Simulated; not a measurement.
# Cm2O4, r2SCAN: a self-consistent calculation at fixed positions

Program: an electronic-structure code (development build), plane waves with its own PAW datasets. The cell is a known structure type with other elements put in, at an estimated volume. It was generated, and needn't be a real material.

## Input

Lengths are in Å, energies in eV and positions fractional. Keys for the starting density, mixing and convergence are left out.

```yaml
crystal:
  lattice:
    - [2.72066257, 2.72066257, 0.0]
    - [-2.72066257, 2.72066257, 0.0]
    - [0.0, 0.0, 5.44132514]
  atoms:
    - { symbol: Cm, position: [0.0, 0.0, 0.0], spin: 6.0 }
    - { symbol: Cm, position: [0.5, 0.5, 0.5], spin: 6.0 }
    - { symbol: O, position: [0.5, 0.0, 0.25] }
    - { symbol: O, position: [0.0, 0.5, 0.75] }
    - { symbol: O, position: [0.5, 0.0, 0.75] }
    - { symbol: O, position: [0.0, 0.5, 0.25] }
kpoints:
  mp_grid: { grid: [5, 5, 4], shift: [0.5, 0.5, 0.5] }
magnetization:
  spin_polarized: true
scf:
  occupations: { method: fermi_dirac, width: 0.0147 }
hamiltonian:
  pseudopotentials: { kind: paw }
  xc: r2scan
basis:
  ecutwfc: 500
```

## Result

- Free energy: -34680.8585 eV per cell, -5780.1431 eV per atom (its zero depends on the PAW datasets)
- Energy extrapolated to zero smearing: -34680.8572 eV per cell
- Valence electrons: 60
- k-points at the start of the run: 12
- Spin: collinear
- Total spin moment of the cell: about 12.0 μB

Electrons near each atom are the smooth valence density's integral over a sphere (radii in Å: Cm 1.40, O 0.95). The spheres may overlap, only waves up to 11 Å⁻¹ are summed, and the values aren't ionic charges. The spin moments are the program's own, from other spheres that don't overlap.

| Atom | Electrons | Spin moment, μB |
|---|---|---|
| Cm 1 | 15.36 | 5.94 |
| Cm 2 | 15.36 | 5.94 |
| O 3 | 5.70 | -0.19 |
| O 4 | 5.70 | -0.19 |
| O 5 | 5.70 | -0.19 |
| O 6 | 5.70 | -0.19 |

Long-wave Fourier components of the smooth valence density, as its integral over the cell times exp(-iG·r), in electrons:

| h k l | d, Å | Re | Im |
|---|---|---|---|
| 0 1 1 | 3.142 | 19.9 | 0.00 |
| 0 1 -1 | 3.142 | 19.9 | 0.00 |
| 1 0 1 | 3.142 | 19.9 | 0.00 |
| 1 0 -1 | 3.142 | 19.9 | 0.00 |
| 0 0 2 | 2.721 | 0.11 | 0.00 |
| 1 1 0 | 2.721 | 0.13 | 0.00 |
| 1 -1 0 | 2.721 | 0.13 | 0.00 |
| 0 2 0 | 1.924 | 21.5 | 0.00 |
| 1 1 2 | 1.924 | 21.5 | 0.00 |
| 1 1 -2 | 1.924 | 21.5 | 0.00 |
| 1 -1 2 | 1.924 | 21.5 | 0.00 |
| 1 -1 -2 | 1.924 | 21.5 | 0.00 |
| 2 0 0 | 1.924 | 21.5 | 0.00 |
| 0 1 3 | 1.641 | 6.95 | 0.00 |

This state isn't known to be the ground state. An open f shell has many self-consistent states, and a run often ends in a higher one.
